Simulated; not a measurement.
# O3Si2Rb2, PBE: a self-consistent calculation at fixed positions

Program: an electronic-structure code (development build), plane waves with its own PAW datasets. The cell is a known structure type with other elements put in, then strained and with its atoms displaced. It was generated, and needn't be a real material.

## Input

Lengths are in Å, energies in eV and positions fractional. Keys for the starting density, mixing and convergence are left out.

```yaml
crystal:
  lattice:
    - [2.989373, 5.184044, -0.055271]
    - [-2.83566, 5.095299, -0.035187]
    - [-0.067848, -3.46964, 4.845828]
  atoms:
    - { symbol: O, position: [0.008783, 0.98799, 0.518931] }
    - { symbol: O, position: [0.456328, 0.015155, 0.46588] }
    - { symbol: O, position: [0.010193, 0.488634, 0.485463] }
    - { symbol: Si, position: [0.231908, 0.238149, 0.708311] }
    - { symbol: Si, position: [0.764167, 0.757968, 0.287081] }
    - { symbol: Rb, position: [0.975998, 0.002391, 0.985428] }
    - { symbol: Rb, position: [0.514169, 0.476984, 0.497941] }
kpoints:
  mp_grid: { grid: [4, 4, 4], shift: [0.0, 0.5, 0.5] }
magnetization:
  spin_polarized: false
scf:
  occupations: { method: fermi_dirac }
  lower_state_search: "off"
hamiltonian:
  pseudopotentials: { kind: paw }
  xc: pbe
basis:
  ecutwfc: 420
```

## Result

- Free energy: -9510.8129 eV per cell, -1358.6876 eV per atom (its zero depends on the PAW datasets)
- Energy extrapolated to zero smearing: -9510.8129 eV per cell
- Valence electrons: 44
- k-points at the start of the run: 32
- Spin: not polarised

Electrons near each atom are the smooth valence density's integral over a sphere (radii in Å: O 0.95, Si 1.40, Rb 1.40). The spheres may overlap, only waves up to 11 Å⁻¹ are summed, and the values aren't ionic charges.

| Atom | Electrons |
|---|---|
| O 1 | 5.63 |
| O 2 | 5.60 |
| O 3 | 5.65 |
| Si 4 | 3.37 |
| Si 5 | 3.29 |
| Rb 6 | 7.50 |
| Rb 7 | 7.50 |

Long-wave Fourier components of the smooth valence density, as its integral over the cell times exp(-iG·r), in electrons:

| h k l | d, Å | Re | Im |
|---|---|---|---|
| 1 1 -1 | 4.867 | 5.88 | -1.41 |
| 0 0 1 | 4.815 | -17.3 | -0.54 |
| 1 0 0 | 4.814 | 6.01 | -0.64 |
| 0 1 0 | 4.722 | 5.75 | -1.49 |
| 1 0 -1 | 4.213 | 2.64 | 0.56 |
| 1 1 0 | 4.152 | 2.61 | 0.14 |
| 0 1 -1 | 4.118 | 2.83 | 0.63 |
| 2 1 -1 | 2.992 | 5.79 | -1.46 |
| 1 1 -2 | 2.979 | 5.54 | 2.96 |
| 1 0 1 | 2.933 | 4.71 | 3.43 |
| 0 1 1 | 2.924 | 5.19 | 1.36 |
| 1 2 -1 | 2.914 | 5.43 | -0.58 |
| 1 -1 0 | 2.912 | 5.55 | -1.83 |
| 2 1 -2 | 2.563 | 4.11 | 2.40 |

This state isn't known to be the ground state.
